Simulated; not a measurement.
# CuCr, RPBE: a self-consistent calculation at fixed positions

Program: an electronic-structure code (development build), plane waves with its own PAW datasets. The cell is a known structure type with other elements put in, then strained and with its atoms displaced. It was generated, and needn't be a real material.

## Input

Lengths are in Å, energies in eV and positions fractional. Keys for the starting density, mixing and convergence are left out.

```yaml
crystal:
  lattice:
    - [2.929787, -0.018152, -0.121125]
    - [-0.018152, 3.007262, 0.156704]
    - [-0.121125, 0.156704, 2.905868]
  atoms:
    - { symbol: Cu, position: [0.552008, 0.527696, 0.524767] }
    - { symbol: Cr, position: [0.011567, 0.019674, 0.065831] }
kpoints:
  mp_grid: { grid: [6, 6, 6], shift: [0.0, 0.5, 0.0] }
magnetization:
  spin_polarized: false
scf:
  occupations: { method: cold, width: 0.0731 }
  lower_state_search: "off"
hamiltonian:
  pseudopotentials: { kind: paw }
  xc: rpbe
basis:
  ecutwfc: 420
```

## Result

- Free energy: -10011.1516 eV per cell, -5005.5758 eV per atom (its zero depends on the PAW datasets)
- Energy extrapolated to zero smearing: -10011.1516 eV per cell
- Valence electrons: 33
- k-points at the start of the run: 108
- Spin: not polarised

Electrons near each atom are the smooth valence density's integral over a sphere (radii in Å: Cu 1.40, Cr 1.40). The spheres may overlap, only waves up to 11 Å⁻¹ are summed, and the values aren't ionic charges.

| Atom | Electrons |
|---|---|
| Cu 1 | 18.93 |
| Cr 2 | 13.45 |

Long-wave Fourier components of the smooth valence density, as its integral over the cell times exp(-iG·r), in electrons:

| h k l | d, Å | Re | Im |
|---|---|---|---|
| 0 1 0 | 2.994 | -5.04 | 1.37 |
| 1 0 0 | 2.922 | -4.44 | 3.96 |
| 0 0 1 | 2.886 | -5.78 | -1.46 |
| 0 1 1 | 2.197 | 17.7 | -7.63 |
| 1 0 -1 | 2.143 | 18.4 | 0.32 |
| 1 -1 0 | 2.097 | 18.5 | -1.43 |
| 1 1 0 | 2.086 | 17.0 | -6.94 |
| 0 1 -1 | 1.977 | 17.4 | 1.63 |
| 1 0 1 | 1.974 | 15.6 | -8.20 |
| 1 -1 -1 | 1.815 | -5.17 | 2.60 |
| 1 1 1 | 1.702 | -3.33 | 2.89 |
| 1 1 -1 | 1.679 | -3.92 | 4.39 |
| 1 -1 1 | 1.599 | -4.13 | 1.02 |
| 0 2 0 | 1.497 | 12.4 | -4.02 |

This state isn't known to be the ground state.
